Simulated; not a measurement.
# BiSe, r2SCAN: a self-consistent calculation at fixed positions

Program: an electronic-structure code (development build), plane waves with its own PAW datasets. The cell is a known structure type with other elements put in, at an estimated volume. It was generated, and needn't be a real material.

## Input

Lengths are in Å, energies in eV and positions fractional. Keys for the starting density, mixing and convergence are left out.

```yaml
crystal:
  lattice:
    - [0.0, 3.093832, 3.093832]
    - [3.093832, 0.0, 3.093832]
    - [3.093832, 3.093832, 0.0]
  atoms:
    - { symbol: Bi, position: [0.0, 0.0, 0.0] }
    - { symbol: Se, position: [0.5, 0.5, 0.5] }
kpoints:
  mp_grid: { grid: [5, 5, 5], shift: [0.0, 0.0, 0.0] }
magnetization:
  spin_polarized: false
scf:
  occupations: { method: methfessel_paxton, width: 0.0814 }
  lower_state_search: "off"
hamiltonian:
  pseudopotentials: { kind: paw }
  xc: r2scan
basis:
  ecutwfc: 500
```

## Result

- Free energy: -17889.3486 eV per cell, -8944.6743 eV per atom (its zero depends on the PAW datasets)
- Energy extrapolated to zero smearing: -17889.3476 eV per cell
- Valence electrons: 31
- k-points at the start of the run: 10
- Spin: not polarised

Electrons near each atom are the smooth valence density's integral over a sphere (radii in Å: Bi 1.40, Se 1.40). The spheres may overlap, only waves up to 11 Å⁻¹ are summed, and the values aren't ionic charges.

| Atom | Electrons |
|---|---|
| Bi 1 | 12.67 |
| Se 2 | 14.91 |

Long-wave Fourier components of the smooth valence density, as the integral over the cell of the density times exp(-iG·r), in electrons:

| h k l | d, Å | Re | Im |
|---|---|---|---|
| 1 1 1 | 3.572 | -2.78 | 0.00 |
| 0 0 1 | 3.572 | -2.78 | 0.00 |
| 0 1 0 | 3.572 | -2.78 | 0.00 |
| 1 0 0 | 3.572 | -2.78 | 0.00 |
| 0 1 1 | 3.094 | 19.2 | 0.00 |
| 1 0 1 | 3.094 | 19.2 | 0.00 |
| 1 1 0 | 3.094 | 19.2 | 0.00 |
| 0 1 -1 | 2.188 | 13.6 | 0.00 |
| 1 0 -1 | 2.188 | 13.6 | 0.00 |
| 1 1 2 | 2.188 | 13.6 | 0.00 |
| 1 2 1 | 2.188 | 13.6 | 0.00 |
| 1 -1 0 | 2.188 | 13.6 | 0.00 |
| 2 1 1 | 2.188 | 13.6 | 0.00 |
| 2 2 1 | 1.866 | -3.35 | 0.00 |

This state isn't known to be the ground state.
